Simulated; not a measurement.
# Ag2Bi2Ba2, PBE: a self-consistent calculation at fixed positions

Program: an electronic-structure code (development build), plane waves with its own PAW datasets. The cell is a known structure type with other elements put in, at an estimated volume. It was generated, and needn't be a real material.

## Input

Lengths are in Å, energies in eV and positions fractional. Keys for the starting density, mixing and convergence are left out.

```yaml
crystal:
  lattice:
    - [4.90529, 0.0, 0.0]
    - [-2.452645, 4.24811, 0.0]
    - [0.0, 0.0, 9.796049]
  atoms:
    - { symbol: Ag, position: [0.3333, 0.6667, 0.75] }
    - { symbol: Ag, position: [0.6666, 0.3333, 0.25] }
    - { symbol: Bi, position: [0.3333, 0.6667, 0.25] }
    - { symbol: Bi, position: [0.6666, 0.3333, 0.75] }
    - { symbol: Ba, position: [0.0, 0.0, 0.0] }
    - { symbol: Ba, position: [0.0, 0.0, 0.5] }
kpoints:
  mp_grid: { grid: [4, 4, 2], shift: [0.0, 0.0, 0.5] }
magnetization:
  spin_polarized: false
scf:
  occupations: { method: cold, width: 0.0953 }
  lower_state_search: "off"
hamiltonian:
  pseudopotentials: { kind: paw }
  xc: pbe
basis:
  ecutwfc: 420
```

## Result

- Free energy: -51877.1330 eV per cell, -8646.1888 eV per atom (its zero depends on the PAW datasets)
- Energy extrapolated to zero smearing: -51877.1315 eV per cell
- Valence electrons: 88
- k-points at the start of the run: 7
- Spin: not polarised

Electrons near each atom are the smooth valence density's integral over a sphere (radii in Å: Ag 1.40, Bi 1.40, Ba 1.40). The spheres may overlap, only waves up to 11 Å⁻¹ are summed, and the values aren't ionic charges.

| Atom | Electrons |
|---|---|
| Ag 1 | 18.07 |
| Ag 2 | 18.07 |
| Bi 3 | 12.97 |
| Bi 4 | 12.97 |
| Ba 5 | 7.33 |
| Ba 6 | 7.33 |

Long-wave Fourier components of the smooth valence density, as its integral over the cell times exp(-iG·r), in electrons:

| h k l | d, Å | Re | Im |
|---|---|---|---|
| 0 0 2 | 4.898 | -42.9 | 0.00 |
| 0 1 0 | 4.248 | -15.0 | 0.00 |
| 1 0 0 | 4.248 | -15.0 | -0.01 |
| 1 -1 0 | 4.248 | -15.0 | -0.01 |
| 0 1 1 | 3.897 | -8.08 | 0.00 |
| 0 1 -1 | 3.897 | 8.08 | 0.00 |
| 1 0 1 | 3.897 | 8.08 | 0.00 |
| 1 0 -1 | 3.897 | -8.08 | 0.00 |
| 1 -1 1 | 3.897 | -8.08 | 0.00 |
| 1 -1 -1 | 3.897 | 8.08 | 0.00 |
| 0 1 2 | 3.209 | 29.3 | 0.00 |
| 0 1 -2 | 3.209 | 29.3 | 0.00 |
| 1 0 2 | 3.209 | 29.4 | 0.01 |
| 1 0 -2 | 3.209 | 29.4 | 0.01 |

This state isn't known to be the ground state.
